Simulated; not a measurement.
# Au4Eu2Si3Ga, PBE: a self-consistent calculation at fixed positions

Program: an electronic-structure code (development build), plane waves with its own PAW datasets. The cell is a crystal's, with a point defect. It was generated, and needn't be a real material.

## Input

Lengths are in Å, energies in eV and positions fractional. Keys for the starting density, mixing and convergence are left out.

```yaml
crystal:
  lattice:
    - [-2.268676, 6.54235, 5.148194]
    - [4.411473, -0.058778, 0.021719]
    - [2.15112, 2.130992, -5.134497]
  atoms:
    - { symbol: Au, position: [0.36771, 0.247616, 0.85318] }
    - { symbol: Au, position: [0.877191, 0.21165, 0.3926] }
    - { symbol: Au, position: [0.122008, 0.713699, 0.631929] }
    - { symbol: Au, position: [0.625781, 0.754009, 0.135874] }
    - { symbol: Eu, position: [0.008325, 0.997513, 0.987911] }
    - { symbol: Eu, position: [0.49167, 0.993357, 0.493246] }
    - { symbol: Si, position: [0.19865, 0.384877, 0.415853] }
    - { symbol: Si, position: [0.692317, 0.39281, 0.915162] }
    - { symbol: Si, position: [0.310713, 0.634252, 0.099828] }
    - { symbol: Ga, position: [0.798928, 0.58625, 0.584078] }
kpoints:
  mp_grid: { grid: [3, 5, 4], shift: [0.0, 0.0, 0.0] }
magnetization:
  spin_polarized: false
scf:
  occupations: { method: fermi_dirac }
  lower_state_search: "off"
hamiltonian:
  pseudopotentials: { kind: paw }
  xc: pbe
basis:
  ecutwfc: 420
```

## Result

- Free energy: -75812.9358 eV per cell, -7581.2936 eV per atom (its zero depends on the PAW datasets)
- Energy extrapolated to zero smearing: -75812.0513 eV per cell
- Valence electrons: 135
- k-points at the start of the run: 31
- Spin: not polarised

Electrons near each atom are the smooth valence density's integral over a sphere (radii in Å: Au 1.40, Eu 1.40, Si 1.40, Ga 1.40). The spheres may overlap, only waves up to 11 Å⁻¹ are summed, and the values aren't ionic charges.

| Atom | Electrons |
|---|---|
| Au 1 | 17.96 |
| Au 2 | 17.94 |
| Au 3 | 17.94 |
| Au 4 | 17.96 |
| Eu 5 | 14.70 |
| Eu 6 | 14.71 |
| Si 7 | 3.59 |
| Si 8 | 3.41 |
| Si 9 | 3.52 |
| Ga 10 | 12.41 |

Long-wave Fourier components of the smooth valence density, as its integral over the cell times exp(-iG·r), in electrons:

| h k l | d, Å | Re | Im |
|---|---|---|---|
| 1 0 0 | 8.001 | 3.37 | 6.45 |
| 0 0 1 | 5.373 | -10.9 | 7.13 |
| 1 0 -1 | 5.149 | -32.5 | -12.1 |
| 0 1 0 | 4.069 | 11.4 | 5.05 |
| 1 -1 -1 | 4.040 | 9.22 | 3.81 |
| 2 0 0 | 4.000 | 10.2 | 4.82 |
| 1 0 1 | 3.991 | 13.5 | -3.76 |
| 1 -1 0 | 3.908 | 2.76 | -4.30 |
| 0 1 1 | 3.814 | 7.68 | -9.38 |
| 2 0 -1 | 3.725 | 9.25 | -5.05 |
| 2 -1 -1 | 3.429 | -6.65 | -8.42 |
| 1 1 0 | 3.399 | -7.35 | -3.35 |
| 2 -1 0 | 3.134 | -15.2 | 3.25 |
| 1 1 1 | 3.051 | -15.4 | -1.83 |

This state isn't known to be the ground state.
